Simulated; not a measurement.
# Ru4Ge4Ba2, PBE: a self-consistent calculation at fixed positions

Program: an electronic-structure code (development build), plane waves with its own PAW datasets. The cell is a known structure type with other elements put in, then strained and with its atoms displaced. It was generated, and needn't be a real material.

## Input

Lengths are in Å, energies in eV and positions fractional. Keys for the starting density, mixing and convergence are left out.

```yaml
crystal:
  lattice:
    - [3.40828, 2.779397, -0.087304]
    - [3.433948, -2.810583, -0.053589]
    - [0.245587, 0.0714, -11.587427]
  atoms:
    - { symbol: Ru, position: [0.160516, 0.197818, 0.009772] }
    - { symbol: Ru, position: [0.809669, 0.825285, 0.492501] }
    - { symbol: Ru, position: [0.783925, 0.798357, 0.989504] }
    - { symbol: Ru, position: [0.199912, 0.21456, 0.49682] }
    - { symbol: Ge, position: [0.303003, 0.705507, 0.423914] }
    - { symbol: Ge, position: [0.702506, 0.313519, 0.934468] }
    - { symbol: Ge, position: [0.676502, 0.320235, 0.566924] }
    - { symbol: Ge, position: [0.298366, 0.689249, 0.082537] }
    - { symbol: Ba, position: [0.219906, 0.783911, 0.748429] }
    - { symbol: Ba, position: [0.783941, 0.20694, 0.25318] }
kpoints:
  mp_grid: { grid: [4, 4, 2], shift: [0.5, 0.0, 0.5] }
magnetization:
  spin_polarized: false
scf:
  occupations: { method: fermi_dirac }
  lower_state_search: "off"
hamiltonian:
  pseudopotentials: { kind: paw }
  xc: pbe
basis:
  ecutwfc: 420
```

## Result

- Free energy: -52594.8077 eV per cell, -5259.4808 eV per atom (its zero depends on the PAW datasets)
- Energy extrapolated to zero smearing: -52594.6703 eV per cell
- Valence electrons: 140
- k-points at the start of the run: 16
- Spin: not polarised

Electrons near each atom are the smooth valence density's integral over a sphere (radii in Å: Ru 1.40, Ge 1.40, Ba 1.40). The spheres may overlap, only waves up to 11 Å⁻¹ are summed, and the values aren't ionic charges.

| Atom | Electrons |
|---|---|
| Ru 1 | 15.48 |
| Ru 2 | 15.47 |
| Ru 3 | 15.41 |
| Ru 4 | 15.43 |
| Ge 5 | 13.52 |
| Ge 6 | 13.66 |
| Ge 7 | 13.46 |
| Ge 8 | 13.28 |
| Ba 9 | 7.38 |
| Ba 10 | 7.40 |

Long-wave Fourier components of the smooth valence density, as its integral over the cell times exp(-iG·r), in electrons:

| h k l | d, Å | Re | Im |
|---|---|---|---|
| 0 0 1 | 11.579 | -0.53 | -2.98 |
| 0 0 2 | 5.790 | 71.2 | 1.44 |
| 0 1 0 | 4.348 | 2.17 | -0.17 |
| 1 0 0 | 4.307 | 4.34 | 0.83 |
| 0 1 1 | 4.093 | 5.57 | -0.38 |
| 1 0 1 | 4.085 | -6.53 | 1.91 |
| 0 1 -1 | 4.048 | -8.05 | 1.25 |
| 1 0 -1 | 3.990 | 12.0 | 3.18 |
| 0 0 3 | 3.860 | -0.91 | -3.16 |
| 1 0 2 | 3.517 | 0.80 | 4.70 |
| 0 1 2 | 3.505 | -0.05 | -1.13 |
| 0 1 -2 | 3.449 | 5.39 | -5.03 |
| 1 1 0 | 3.419 | 17.3 | -0.93 |
| 1 0 -2 | 3.398 | 9.08 | 2.18 |

This state isn't known to be the ground state.
